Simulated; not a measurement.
# S2Nb2, a composed functional: a self-consistent calculation at fixed positions

Program: an electronic-structure code (development build), plane waves with its own PAW datasets. The cell is a known structure type with other elements put in, at an estimated volume. It was generated, and needn't be a real material.

## Input

Lengths are in Å, energies in eV and positions fractional. Keys for the starting density, mixing and convergence are left out.

```yaml
crystal:
  lattice:
    - [0.0, 3.418496, 0.0]
    - [3.418496, 0.0, 0.0]
    - [1.709248, 1.709248, -5.846346]
  atoms:
    - { symbol: S, position: [0.0, 0.0, 0.0], spin: 0.0 }
    - { symbol: S, position: [0.75, 0.25, 0.5], spin: 0.0 }
    - { symbol: Nb, position: [0.5, 0.5, 0.0], spin: 1.0 }
    - { symbol: Nb, position: [0.25, 0.75, 0.5], spin: -1.0 }
kpoints:
  mp_grid: { grid: [6, 6, 3], shift: [0, 0, 0] }
magnetization:
  spin_polarized: true
scf:
  occupations: { method: cold, width: 0.1907 }
hamiltonian:
  pseudopotentials: { kind: paw }
  xc:
    exchange: pbe
    correlation: pbe
    exx: { coeff: 0.175, omega: 0.263 }
basis:
  ecutwfc: 420
```

## Result

- Free energy: -10913.5531 eV per cell, -2728.3883 eV per atom (its zero depends on the PAW datasets)
- Energy extrapolated to zero smearing: -10913.5517 eV per cell
- Valence electrons: 38
- k-points at the start of the run: 34
- Spin: collinear, with every site's spin moment under 0.01 μB

Electrons near each atom are the smooth valence density's integral over a sphere (radii in Å: S 1.32, Nb 1.40). The spheres may overlap, only waves up to 11 Å⁻¹ are summed, and the values aren't ionic charges.

| Atom | Electrons |
|---|---|
| S 1 | 5.71 |
| S 2 | 5.71 |
| Nb 3 | 11.43 |
| Nb 4 | 11.43 |

Long-wave Fourier components of the smooth valence density, as the integral over the cell of the density times exp(-iG·r), in electrons:

| h k l | d, Å | Re | Im |
|---|---|---|---|
| 0 1 0 | 3.281 | -4.42 | 4.42 |
| 0 1 1 | 3.281 | -4.42 | -4.42 |
| 1 0 0 | 3.281 | -4.42 | -4.42 |
| 1 0 1 | 3.281 | -4.42 | 4.42 |
| 0 0 2 | 2.923 | 18.0 | 0.00 |
| 0 1 2 | 2.570 | -3.63 | 3.63 |
| 0 1 -1 | 2.570 | -3.63 | -3.63 |
| 1 0 2 | 2.570 | -3.63 | -3.63 |
| 1 0 -1 | 2.570 | -3.63 | 3.63 |
| 1 1 0 | 2.234 | 11.5 | 0.00 |
| 1 1 2 | 2.234 | 11.5 | 0.00 |
| 1 -1 1 | 2.234 | 11.5 | 0.00 |
| 1 -1 -1 | 2.234 | 11.5 | 0.00 |
| 0 1 3 | 1.930 | -2.78 | -2.78 |

This state isn't known to be the ground state.
